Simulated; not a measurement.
# CdNiF3, B3LYP: a self-consistent calculation at fixed positions

Program: an electronic-structure code (development build), plane waves with its own PAW datasets. The cell is a known structure type with other elements put in, at an estimated volume. It was generated, and needn't be a real material.

## Input

Lengths are in Å, energies in eV and positions fractional. Keys for the starting density, mixing and convergence are left out.

```yaml
crystal:
  lattice:
    - [3.80600087, 0.0, 0.0]
    - [0.0, 3.80600087, 0.0]
    - [0.0, 0.0, 3.80600087]
  atoms:
    - { symbol: Cd, position: [0.0, 0.0, 0.0], spin: 0.0 }
    - { symbol: Ni, position: [0.5, 0.5, 0.5], spin: 2.0 }
    - { symbol: F, position: [0.0, 0.0, 0.5], spin: 0.0 }
    - { symbol: F, position: [0.5, 0.0, 0.0], spin: 0.0 }
    - { symbol: F, position: [0.0, 0.5, 0.0], spin: 0.0 }
kpoints:
  mp_grid: { grid: [5, 5, 5], shift: [0, 0, 0] }
magnetization:
  spin_polarized: true
scf:
  occupations: { method: fermi_dirac }
hamiltonian:
  pseudopotentials: { kind: paw }
  xc: b3lyp
basis:
  ecutwfc: 420
```

## Result

- Free energy: -16541.0950 eV per cell, -3308.2190 eV per atom (its zero depends on the PAW datasets)
- Energy extrapolated to zero smearing: -16541.0946 eV per cell
- Valence electrons: 59
- k-points at the start of the run: 10
- Spin: collinear
- Total spin moment of the cell: about 1.0 μB

Electrons near each atom are the smooth valence density's integral over a sphere (radii in Å: Cd 1.40, Ni 1.38, F 0.96). The spheres may overlap, only waves up to 11 Å⁻¹ are summed, and the values aren't ionic charges. The spin moments are the program's own, from other spheres that don't overlap.

| Atom | Electrons | Spin moment, μB |
|---|---|---|
| Cd 1 | 20.49 | 0.00 |
| Ni 2 | 16.77 | 0.97 |
| F 3 | 6.92 | 0.00 |
| F 4 | 6.92 | 0.00 |
| F 5 | 6.92 | 0.00 |

Long-wave Fourier components of the smooth valence density, as its integral over the cell times exp(-iG·r), in electrons:

| h k l | d, Å | Re | Im |
|---|---|---|---|
| 0 0 1 | 3.806 | 6.61 | 0.00 |
| 0 1 0 | 3.806 | 6.61 | 0.00 |
| 1 0 0 | 3.806 | 6.61 | 0.00 |
| 0 1 1 | 2.691 | 20.2 | 0.00 |
| 0 1 -1 | 2.691 | 20.4 | 0.00 |
| 1 0 1 | 2.691 | 20.2 | 0.00 |
| 1 0 -1 | 2.691 | 20.4 | 0.00 |
| 1 1 0 | 2.691 | 20.4 | 0.00 |
| 1 -1 0 | 2.691 | 20.2 | 0.00 |
| 1 1 1 | 2.197 | -14.3 | 0.00 |
| 1 1 -1 | 2.197 | -14.5 | 0.00 |
| 1 -1 1 | 2.197 | -14.3 | 0.00 |
| 1 -1 -1 | 2.197 | -14.3 | 0.00 |
| 0 0 2 | 1.903 | 30.6 | 0.00 |

This state isn't known to be the ground state.
